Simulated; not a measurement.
# As4Pa2, a composed functional: a self-consistent calculation at fixed positions

Program: an electronic-structure code (development build), plane waves with its own PAW datasets. The cell matches entry 8000223 of the Crystallography Open Database, at 0.972 times its volume per atom.

## Input

Lengths are in Å, energies in eV and positions fractional. Keys for the starting density, mixing and convergence are left out.

```yaml
crystal:
  lattice:
    - [3.930384, 0.0, 0.0]
    - [0.0, 3.930384, 0.0]
    - [0.0, 0.0, 8.049957]
  atoms:
    - { symbol: As, position: [0.0, 0.5, 0.33] }
    - { symbol: As, position: [0.5, 0.0, 0.67] }
    - { symbol: As, position: [0.0, 0.0, 0.0] }
    - { symbol: As, position: [0.5, 0.5, 0.0] }
    - { symbol: Pa, position: [0.0, 0.5, 0.735] }
    - { symbol: Pa, position: [0.5, 0.0, 0.265] }
kpoints:
  mp_grid: { grid: [5, 5, 3], shift: [0.0, 0.0, 0.5] }
magnetization:
  spin_polarized: false
scf:
  occupations: { method: fermi_dirac, width: 0.0217 }
  lower_state_search: "off"
hamiltonian:
  pseudopotentials: { kind: paw }
  xc: { exchange: rpw86, correlation: pbe }
basis:
  ecutwfc: 420
```

## Result

- Free energy: -47050.5942 eV per cell, -7841.7657 eV per atom (its zero depends on the PAW datasets)
- Energy extrapolated to zero smearing: -47050.5920 eV per cell
- Valence electrons: 86
- k-points at the start of the run: 12
- Spin: not polarised

Electrons near each atom are the smooth valence density's integral over a sphere (radii in Å: As 1.40, Pa 1.40). The spheres may overlap, only waves up to 11 Å⁻¹ are summed, and the values aren't ionic charges.

| Atom | Electrons |
|---|---|
| As 1 | 14.38 |
| As 2 | 14.38 |
| As 3 | 14.31 |
| As 4 | 14.31 |
| Pa 5 | 9.81 |
| Pa 6 | 9.81 |

Long-wave Fourier components of the smooth valence density, as its integral over the cell times exp(-iG·r), in electrons:

| h k l | d, Å | Re | Im |
|---|---|---|---|
| 0 0 1 | 8.050 | 12.5 | 0.00 |
| 0 0 2 | 4.025 | -3.21 | 0.00 |
| 0 1 1 | 3.532 | 0.00 | 7.51 |
| 0 1 -1 | 3.532 | 0.00 | -7.51 |
| 1 0 1 | 3.532 | 0.00 | -7.51 |
| 1 0 -1 | 3.532 | 0.00 | 7.51 |
| 0 1 2 | 2.812 | 0.00 | -15.0 |
| 0 1 -2 | 2.812 | 0.00 | 15.0 |
| 1 0 2 | 2.812 | 0.00 | 15.0 |
| 1 0 -2 | 2.812 | 0.00 | -15.0 |
| 1 1 0 | 2.779 | -7.95 | 0.00 |
| 1 -1 0 | 2.779 | -7.95 | 0.00 |
| 0 0 3 | 2.683 | 39.2 | 0.00 |
| 1 1 1 | 2.627 | 27.8 | 0.00 |

This state isn't known to be the ground state.
